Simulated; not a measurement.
# V2CaF2, a composed functional: a self-consistent calculation at fixed positions

Program: an electronic-structure code (development build), plane waves with its own PAW datasets. The cell is a known structure type with other elements put in, at an estimated volume. It was generated, and needn't be a real material.

## Input

Lengths are in Å, energies in eV and positions fractional. Keys for the starting density, mixing and convergence are left out.

```yaml
crystal:
  lattice:
    - [1.81634062, 3.14599358, 0.0]
    - [-1.81634062, 3.14599358, 0.0]
    - [0.0, 0.0, 6.01420801]
  atoms:
    - { symbol: V, position: [0.3333, 0.3334, 0.37649], spin: 2.0 }
    - { symbol: V, position: [0.6667, 0.6666, 0.62351], spin: 2.0 }
    - { symbol: Ca, position: [0.0, 0.0, 0.0], spin: 0.0 }
    - { symbol: F, position: [0.3333, 0.3334, 0.7463], spin: 0.0 }
    - { symbol: F, position: [0.6667, 0.6666, 0.2537], spin: 0.0 }
kpoints:
  mp_grid: { grid: [6, 6, 3], shift: [0, 0, 0] }
magnetization:
  spin_polarized: true
scf:
  occupations: { method: fermi_dirac, width: 0.0756 }
hamiltonian:
  pseudopotentials: { kind: paw }
  xc:
    exchange: pbe
    correlation: pbe
    exx: { coeff: 0.324, omega: 0.248 }
basis:
  ecutwfc: 420
```

## Result

- Free energy: -9254.8493 eV per cell, -1850.9699 eV per atom (its zero depends on the PAW datasets)
- Energy extrapolated to zero smearing: -9254.8444 eV per cell
- Valence electrons: 50
- k-points at the start of the run: 34
- Spin: collinear
- Total spin moment of the cell: about 0.0 μB

Electrons near each atom are the smooth valence density's integral over a sphere (radii in Å: V 1.40, Ca 1.40, F 0.96). The spheres may overlap, only waves up to 11 Å⁻¹ are summed, and the values aren't ionic charges. The spin moments are the program's own, from other spheres that don't overlap.

| Atom | Electrons | Spin moment, μB |
|---|---|---|
| V 1 | 12.24 | 2.46 |
| V 2 | 12.24 | -2.46 |
| Ca 3 | 8.52 | 0.00 |
| F 4 | 6.79 | -0.07 |
| F 5 | 6.79 | 0.07 |

Long-wave Fourier components of the smooth valence density, as its integral over the cell times exp(-iG·r), in electrons:

| h k l | d, Å | Re | Im |
|---|---|---|---|
| 0 0 1 | 6.014 | -8.40 | 0.00 |
| 0 1 0 | 3.146 | -8.38 | -0.02 |
| 1 0 0 | 3.146 | -8.37 | 0.00 |
| 1 1 0 | 3.146 | -8.37 | -0.02 |
| 0 0 2 | 3.007 | -4.74 | 0.00 |
| 0 1 1 | 2.788 | 10.2 | -0.04 |
| 0 1 -1 | 2.788 | 11.7 | 0.03 |
| 1 0 1 | 2.788 | 10.2 | 0.00 |
| 1 0 -1 | 2.788 | 11.6 | 0.00 |
| 1 1 1 | 2.788 | 11.7 | 0.03 |
| 1 1 -1 | 2.788 | 10.2 | -0.04 |
| 0 1 2 | 2.174 | 19.0 | 0.04 |
| 0 1 -2 | 2.174 | -2.40 | 0.06 |
| 1 0 2 | 2.174 | 19.1 | 0.00 |

This state isn't known to be the ground state.
